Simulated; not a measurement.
# Fe2LuSi2, r2SCAN: a self-consistent calculation at fixed positions

Program: an electronic-structure code (development build), plane waves with its own PAW datasets. The cell is a known structure type with other elements put in, at an estimated volume. It was generated, and needn't be a real material.

## Input

Lengths are in Å, energies in eV and positions fractional. Keys for the starting density, mixing and convergence are left out.

```yaml
crystal:
  lattice:
    - [0.0, 3.843678, 0.0]
    - [3.843678, 0.0, 0.0]
    - [1.921839, 1.921839, -5.101469]
  atoms:
    - { symbol: Fe, position: [0.75, 0.25, 0.5] }
    - { symbol: Fe, position: [0.25, 0.75, 0.5] }
    - { symbol: Lu, position: [0.0, 0.0, 0.0] }
    - { symbol: Si, position: [0.375, 0.375, 0.25] }
    - { symbol: Si, position: [0.625, 0.625, 0.75] }
kpoints:
  mp_grid: { grid: [5, 5, 4], shift: [0.5, 0.5, 0.0] }
magnetization:
  spin_polarized: false
scf:
  occupations: { method: fermi_dirac, width: 0.0317 }
  lower_state_search: "off"
hamiltonian:
  pseudopotentials: { kind: paw }
  xc: r2scan
basis:
  ecutwfc: 500
```

## Result

- Free energy: -24995.6476 eV per cell, -4999.1295 eV per atom (its zero depends on the PAW datasets)
- Energy extrapolated to zero smearing: -24995.6383 eV per cell
- Valence electrons: 65
- k-points at the start of the run: 33
- Spin: not polarised

Electrons near each atom are the smooth valence density's integral over a sphere (radii in Å: Fe 1.40, Lu 1.40, Si 1.40). The spheres may overlap, only waves up to 11 Å⁻¹ are summed, and the values aren't ionic charges.

| Atom | Electrons |
|---|---|
| Fe 1 | 16.15 |
| Fe 2 | 16.15 |
| Lu 3 | 22.86 |
| Si 4 | 3.87 |
| Si 5 | 3.87 |

Long-wave Fourier components of the smooth valence density, as its integral over the cell times exp(-iG·r), in electrons:

| h k l | d, Å | Re | Im |
|---|---|---|---|
| 0 0 1 | 5.101 | -6.92 | 0.00 |
| 0 1 0 | 3.597 | 16.5 | 0.00 |
| 0 1 1 | 3.597 | 16.5 | 0.00 |
| 1 0 0 | 3.597 | 16.5 | 0.00 |
| 1 0 1 | 3.597 | 16.5 | 0.00 |
| 1 1 1 | 2.718 | -3.90 | 0.00 |
| 1 -1 0 | 2.718 | -3.91 | 0.00 |
| 0 0 2 | 2.551 | 34.8 | 0.00 |
| 0 1 2 | 2.547 | 16.3 | 0.00 |
| 0 1 -1 | 2.547 | 16.3 | 0.00 |
| 1 0 2 | 2.547 | 16.3 | 0.00 |
| 1 0 -1 | 2.547 | 16.3 | 0.00 |
| 1 1 0 | 2.399 | 34.4 | 0.00 |
| 1 1 2 | 2.399 | 34.4 | 0.00 |

This state isn't known to be the ground state.
